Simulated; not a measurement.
# Ba2N2F2, PBE: a self-consistent calculation at fixed positions

Program: an electronic-structure code (development build), plane waves with its own PAW datasets. The cell is a known structure type with other elements put in, at an estimated volume. It was generated, and needn't be a real material.

## Input

Lengths are in Å, energies in eV and positions fractional. Keys for the starting density, mixing and convergence are left out.

```yaml
crystal:
  lattice:
    - [3.998866, 0.0, 0.0]
    - [0.0, 3.998866, 0.0]
    - [0.0, 0.0, 6.841205]
  atoms:
    - { symbol: Ba, position: [0.25, 0.25, 0.1704] }
    - { symbol: Ba, position: [0.75, 0.75, 0.8296] }
    - { symbol: "N", position: [0.25, 0.25, 0.6522] }
    - { symbol: "N", position: [0.75, 0.75, 0.3478] }
    - { symbol: F, position: [0.75, 0.25, 0.0] }
    - { symbol: F, position: [0.25, 0.75, 0.0] }
kpoints:
  mp_grid: { grid: [5, 5, 3], shift: [0.5, 0.5, 0.0] }
magnetization:
  spin_polarized: false
scf:
  occupations: { method: fermi_dirac }
  lower_state_search: "off"
hamiltonian:
  pseudopotentials: { kind: paw }
  xc: pbe
basis:
  ecutwfc: 420
```

## Result

- Free energy: -14280.4290 eV per cell, -2380.0715 eV per atom (its zero depends on the PAW datasets)
- Energy extrapolated to zero smearing: -14280.2332 eV per cell
- Valence electrons: 44
- k-points at the start of the run: 12
- Spin: not polarised

Electrons near each atom are the smooth valence density's integral over a sphere (radii in Å: Ba 1.40, N 1.02, F 0.96). The spheres may overlap, only waves up to 11 Å⁻¹ are summed, and the values aren't ionic charges.

| Atom | Electrons |
|---|---|
| Ba 1 | 7.59 |
| Ba 2 | 7.59 |
| N 3 | 4.27 |
| N 4 | 4.27 |
| F 5 | 6.85 |
| F 6 | 6.85 |

Long-wave Fourier components of the smooth valence density, as its integral over the cell times exp(-iG·r), in electrons:

| h k l | d, Å | Re | Im |
|---|---|---|---|
| 0 0 1 | 6.841 | 15.4 | 0.00 |
| 0 1 1 | 3.452 | -1.65 | 0.00 |
| 0 1 -1 | 3.452 | 1.65 | 0.00 |
| 1 0 1 | 3.452 | -1.65 | 0.00 |
| 1 0 -1 | 3.452 | 1.65 | 0.00 |
| 0 0 2 | 3.421 | 4.61 | 0.00 |
| 1 1 0 | 2.828 | -1.77 | 0.00 |
| 1 -1 0 | 2.828 | 1.77 | 0.00 |
| 1 1 1 | 2.613 | 10.9 | 0.00 |
| 1 1 -1 | 2.613 | 10.9 | 0.00 |
| 1 -1 1 | 2.613 | -10.9 | 0.00 |
| 1 -1 -1 | 2.613 | -10.9 | 0.00 |
| 0 1 2 | 2.599 | -9.68 | 0.00 |
| 0 1 -2 | 2.599 | 9.68 | 0.00 |

This state isn't known to be the ground state.
